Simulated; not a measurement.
# B3Rh6Ce3, PBE: a self-consistent calculation at fixed positions

Program: an electronic-structure code (development build), plane waves with its own PAW datasets. The cell is a known structure type with other elements put in, then strained and with its atoms displaced. It was generated, and needn't be a real material.

## Input

Lengths are in Å, energies in eV and positions fractional. Keys for the starting density, mixing and convergence are left out.

```yaml
crystal:
  lattice:
    - [2.821694, 4.72534, -0.045792]
    - [-2.667323, 4.636214, 0.079698]
    - [-0.182303, 0.028438, 7.885203]
  atoms:
    - { symbol: B, position: [0.491824, 0.542208, 0.50019] }
    - { symbol: B, position: [0.500754, 0.989051, 0.829298] }
    - { symbol: B, position: [0.013312, 0.476466, 0.155356] }
    - { symbol: Rh, position: [0.132505, 0.150311, 0.97583] }
    - { symbol: Rh, position: [0.867327, 0.308158, 0.339806] }
    - { symbol: Rh, position: [0.65707, 0.173949, 0.702908] }
    - { symbol: Rh, position: [0.85105, 0.852357, 0.990636] }
    - { symbol: Rh, position: [0.169909, 0.673528, 0.348227] }
    - { symbol: Rh, position: [0.319305, 0.862829, 0.647811] }
    - { symbol: Ce, position: [0.50341, 0.497594, 0.992769] }
    - { symbol: Ce, position: [0.507955, 0.98013, 0.302117] }
    - { symbol: Ce, position: [0.026158, 0.514316, 0.666457] }
kpoints:
  mp_grid: { grid: [4, 4, 3], shift: [0.5, 0.0, 0.5] }
magnetization:
  spin_polarized: false
scf:
  occupations: { method: cold, width: 0.0791 }
  lower_state_search: "off"
hamiltonian:
  pseudopotentials: { kind: paw }
  xc: pbe
basis:
  ecutwfc: 420
```

## Result

- Free energy: -58618.2917 eV per cell, -4884.8576 eV per atom (its zero depends on the PAW datasets)
- Energy extrapolated to zero smearing: -58618.2895 eV per cell
- Valence electrons: 147
- k-points at the start of the run: 24
- Spin: not polarised

Electrons near each atom are the smooth valence density's integral over a sphere (radii in Å: B 1.15, Rh 1.40, Ce 1.40). The spheres may overlap, only waves up to 11 Å⁻¹ are summed, and the values aren't ionic charges.

| Atom | Electrons |
|---|---|
| B 1 | 3.24 |
| B 2 | 3.41 |
| B 3 | 2.98 |
| Rh 4 | 16.41 |
| Rh 5 | 16.29 |
| Rh 6 | 16.54 |
| Rh 7 | 16.48 |
| Rh 8 | 16.46 |
| Rh 9 | 16.56 |
| Ce 10 | 9.38 |
| Ce 11 | 9.33 |
| Ce 12 | 9.38 |

Long-wave Fourier components of the smooth valence density, as its integral over the cell times exp(-iG·r), in electrons:

| h k l | d, Å | Re | Im |
|---|---|---|---|
| 0 0 1 | 7.879 | 1.63 | 4.63 |
| 1 0 0 | 4.800 | 10.1 | -3.05 |
| 1 1 0 | 4.679 | 9.88 | -1.09 |
| 0 1 0 | 4.664 | 10.6 | -0.63 |
| 1 0 -1 | 4.167 | 7.71 | 20.7 |
| 0 1 1 | 4.092 | 14.0 | 9.68 |
| 1 1 1 | 4.038 | -13.7 | 2.96 |
| 1 0 1 | 4.035 | 7.49 | -6.52 |
| 1 1 -1 | 4.008 | -7.34 | 3.30 |
| 0 0 2 | 3.939 | -0.81 | 8.41 |
| 0 1 -1 | 3.939 | 7.51 | -17.8 |
| 1 0 -2 | 3.100 | 12.8 | -16.4 |
| 0 1 2 | 3.076 | 6.08 | 0.53 |
| 1 1 2 | 3.026 | -2.62 | -0.81 |

This state isn't known to be the ground state.
